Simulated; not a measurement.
# CuSnAg2Se4, r2SCAN: a self-consistent calculation at fixed positions

Program: an electronic-structure code (development build), plane waves with its own PAW datasets. The cell is a known structure type with other elements put in, then strained and with its atoms displaced. It was generated, and needn't be a real material.

## Input

Lengths are in Å, energies in eV and positions fractional. Keys for the starting density, mixing and convergence are left out.

```yaml
crystal:
  lattice:
    - [-0.114885, 6.197911, 0.05347]
    - [6.198628, -0.114885, -0.048955]
    - [3.088609, 2.990466, -5.643411]
  atoms:
    - { symbol: Cu, position: [0.001942, 0.012612, 0.996112] }
    - { symbol: Sn, position: [0.481865, 0.520918, 0.009452] }
    - { symbol: Ag, position: [0.268856, 0.73591, 0.528621] }
    - { symbol: Ag, position: [0.747755, 0.238577, 0.514928] }
    - { symbol: Se, position: [0.373856, 0.401419, 0.744115] }
    - { symbol: Se, position: [0.616667, 0.088319, 0.290893] }
    - { symbol: Se, position: [0.882095, 0.901832, 0.726732] }
    - { symbol: Se, position: [0.082297, 0.595602, 0.267739] }
kpoints:
  mp_grid: { grid: [4, 4, 3], shift: [0.5, 0.0, 0.0] }
magnetization:
  spin_polarized: false
scf:
  occupations: { method: fermi_dirac }
  lower_state_search: "off"
hamiltonian:
  pseudopotentials: { kind: paw }
  xc: r2scan
basis:
  ecutwfc: 500
```

## Result

- Free energy: -49790.5289 eV per cell, -6223.8161 eV per atom (its zero depends on the PAW datasets)
- Energy extrapolated to zero smearing: -49790.4575 eV per cell
- Valence electrons: 135
- k-points at the start of the run: 24
- Spin: not polarised

Electrons near each atom are the smooth valence density's integral over a sphere (radii in Å: Cu 1.40, Sn 1.40, Ag 1.40, Se 1.40). The spheres may overlap, only waves up to 11 Å⁻¹ are summed, and the values aren't ionic charges.

| Atom | Electrons |
|---|---|
| Cu 1 | 18.14 |
| Sn 2 | 12.11 |
| Ag 3 | 18.23 |
| Ag 4 | 18.28 |
| Se 5 | 15.20 |
| Se 6 | 15.04 |
| Se 7 | 15.07 |
| Se 8 | 15.08 |

Long-wave Fourier components of the smooth valence density, as its integral over the cell times exp(-iG·r), in electrons:

| h k l | d, Å | Re | Im |
|---|---|---|---|
| 0 0 1 | 5.644 | -11.8 | 4.66 |
| 1 0 0 | 5.470 | 6.11 | 0.55 |
| 0 1 1 | 5.467 | 2.82 | 1.24 |
| 0 1 0 | 5.395 | 6.09 | 0.59 |
| 1 0 1 | 5.391 | 12.5 | -5.33 |
| 1 -1 0 | 4.463 | -4.18 | 12.9 |
| 1 1 1 | 4.302 | -4.40 | 8.60 |
| 1 -1 -1 | 3.542 | 56.8 | -44.0 |
| 1 -1 1 | 3.461 | 50.4 | 41.3 |
| 1 1 0 | 3.423 | 47.6 | 44.2 |
| 1 1 2 | 3.420 | 50.4 | -54.8 |
| 1 0 -1 | 3.241 | 5.14 | -2.75 |
| 0 1 2 | 3.239 | 12.8 | 1.21 |
| 0 1 -1 | 3.194 | 4.68 | -0.46 |

This state isn't known to be the ground state.
